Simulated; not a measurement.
# Nd4P4Au4, PBE: a self-consistent calculation at fixed positions

Program: an electronic-structure code (development build), plane waves with its own PAW datasets. The cell is a known structure type with other elements put in, then strained and with its atoms displaced. It was generated, and needn't be a real material.

## Input

Lengths are in Å, energies in eV and positions fractional. Keys for the starting density, mixing and convergence are left out.

```yaml
crystal:
  lattice:
    - [2.074853, 3.636, -0.021292]
    - [-4.223894, 0.042827, -0.022408]
    - [0.080617, -0.134995, 15.339414]
  atoms:
    - { symbol: Nd, position: [0.025887, 0.991145, 0.993375] }
    - { symbol: Nd, position: [0.007577, 0.008561, 0.502325] }
    - { symbol: P, position: [0.63154, 0.315282, 0.108244] }
    - { symbol: P, position: [0.347716, 0.684607, 0.620564] }
    - { symbol: P, position: [0.621806, 0.321113, 0.386668] }
    - { symbol: P, position: [0.314381, 0.670093, 0.891605] }
    - { symbol: Au, position: [0.688757, 0.36499, 0.669629] }
    - { symbol: Au, position: [0.339237, 0.662902, 0.158133] }
    - { symbol: Au, position: [0.641264, 0.309737, 0.84204] }
    - { symbol: Au, position: [0.363408, 0.676118, 0.344319] }
    - { symbol: Nd, position: [0.997621, 0.025612, 0.247306] }
    - { symbol: Nd, position: [0.006254, 0.98364, 0.749508] }
kpoints:
  mp_grid: { grid: [5, 5, 2], shift: [0.5, 0.5, 0.5] }
magnetization:
  spin_polarized: false
scf:
  occupations: { method: fermi_dirac }
  lower_state_search: "off"
hamiltonian:
  pseudopotentials: { kind: paw }
  xc: pbe
basis:
  ecutwfc: 420
```

## Result

- Free energy: -84946.7032 eV per cell, -7078.8919 eV per atom (its zero depends on the PAW datasets)
- Energy extrapolated to zero smearing: -84945.5606 eV per cell
- Valence electrons: 152
- k-points at the start of the run: 25
- Spin: not polarised

Electrons near each atom are the smooth valence density's integral over a sphere (radii in Å: Nd 1.40, P 1.39, Au 1.40). The spheres may overlap, only waves up to 11 Å⁻¹ are summed, and the values aren't ionic charges.

| Atom | Electrons |
|---|---|
| Nd 1 | 11.58 |
| Nd 2 | 11.51 |
| P 3 | 4.66 |
| P 4 | 4.67 |
| P 5 | 4.76 |
| P 6 | 4.71 |
| Au 7 | 18.26 |
| Au 8 | 18.16 |
| Au 9 | 18.19 |
| Au 10 | 18.19 |
| Nd 11 | 11.78 |
| Nd 12 | 11.89 |

Long-wave Fourier components of the smooth valence density, as its integral over the cell times exp(-iG·r), in electrons:

| h k l | d, Å | Re | Im |
|---|---|---|---|
| 0 0 1 | 15.337 | 1.45 | 1.77 |
| 0 0 2 | 7.668 | -27.5 | 1.54 |
| 0 0 3 | 5.112 | 0.54 | -2.66 |
| 0 0 4 | 3.834 | -10.9 | 5.00 |
| 0 1 0 | 3.689 | 0.96 | 0.41 |
| 1 0 0 | 3.656 | -3.44 | -1.43 |
| 1 -1 0 | 3.626 | 3.29 | -1.32 |
| 0 1 -1 | 3.602 | -29.8 | -0.99 |
| 0 1 1 | 3.573 | 31.9 | -2.22 |
| 1 0 -1 | 3.571 | 31.0 | -4.81 |
| 1 0 1 | 3.543 | -32.6 | 0.87 |
| 1 -1 1 | 3.529 | 35.7 | -4.36 |
| 1 -1 -1 | 3.528 | -38.9 | -1.05 |
| 0 1 -2 | 3.348 | 8.42 | -2.10 |

This state isn't known to be the ground state.
